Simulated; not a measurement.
# SiIr3, a composed functional: a self-consistent calculation at fixed positions

Program: an electronic-structure code (development build), plane waves with its own PAW datasets. The cell is a known structure type with other elements put in, at an estimated volume. It was generated, and needn't be a real material.

## Input

Lengths are in Å, energies in eV and positions fractional. Keys for the starting density, mixing and convergence are left out.

```yaml
crystal:
  lattice:
    - [3.910187, 0.0, 0.0]
    - [0.0, 3.910187, 0.0]
    - [0.0, 0.0, 3.910187]
  atoms:
    - { symbol: Si, position: [0.0, 0.0, 0.0] }
    - { symbol: Ir, position: [0.0, 0.5, 0.5] }
    - { symbol: Ir, position: [0.5, 0.0, 0.5] }
    - { symbol: Ir, position: [0.5, 0.5, 0.0] }
kpoints:
  mp_grid: { grid: [3, 3, 3], shift: [0, 0, 0] }
magnetization:
  spin_polarized: false
scf:
  occupations: { method: fermi_dirac }
hamiltonian:
  pseudopotentials: { kind: paw }
  xc: { exchange: pbesol, correlation: pbesol, exx: { coeff: 0.222 } }
basis:
  ecutwfc: 420
```

## Result

The hybrid ran on the mesh above. Its free energy and density were then corrected to a 5×5×5 mesh, by adding the change that a PBEsol run showed between the two meshes.

- Free energy: -36121.1132 eV per cell, -9030.2783 eV per atom (its zero depends on the PAW datasets)
- Valence electrons: 55
- k-points at the start of the run: 4
- Spin: not polarised

Electrons near each atom are the smooth valence density's integral over a sphere (radii in Å: Si 1.40, Ir 1.40). The spheres may overlap, only waves up to 11 Å⁻¹ are summed, and the values aren't ionic charges.

| Atom | Electrons |
|---|---|
| Si 1 | 3.31 |
| Ir 2 | 16.03 |
| Ir 3 | 16.03 |
| Ir 4 | 16.03 |

Long-wave Fourier components of the smooth valence density, as the integral over the cell of the density times exp(-iG·r), in electrons:

| h k l | d, Å | Re | Im |
|---|---|---|---|
| 0 0 1 | 3.910 | -10.4 | 0.00 |
| 0 1 0 | 3.910 | -10.4 | 0.00 |
| 1 0 0 | 3.910 | -10.4 | 0.00 |
| 0 1 1 | 2.765 | -8.37 | 0.00 |
| 0 1 -1 | 2.765 | -8.37 | 0.00 |
| 1 0 1 | 2.765 | -8.37 | 0.00 |
| 1 0 -1 | 2.765 | -8.37 | 0.00 |
| 1 1 0 | 2.765 | -8.37 | 0.00 |
| 1 -1 0 | 2.765 | -8.37 | 0.00 |
| 1 1 1 | 2.257 | 20.9 | 0.00 |
| 1 1 -1 | 2.257 | 20.9 | 0.00 |
| 1 -1 1 | 2.257 | 20.9 | 0.00 |
| 1 -1 -1 | 2.257 | 20.9 | 0.00 |
| 0 0 2 | 1.955 | 16.2 | 0.00 |

This state isn't known to be the ground state.
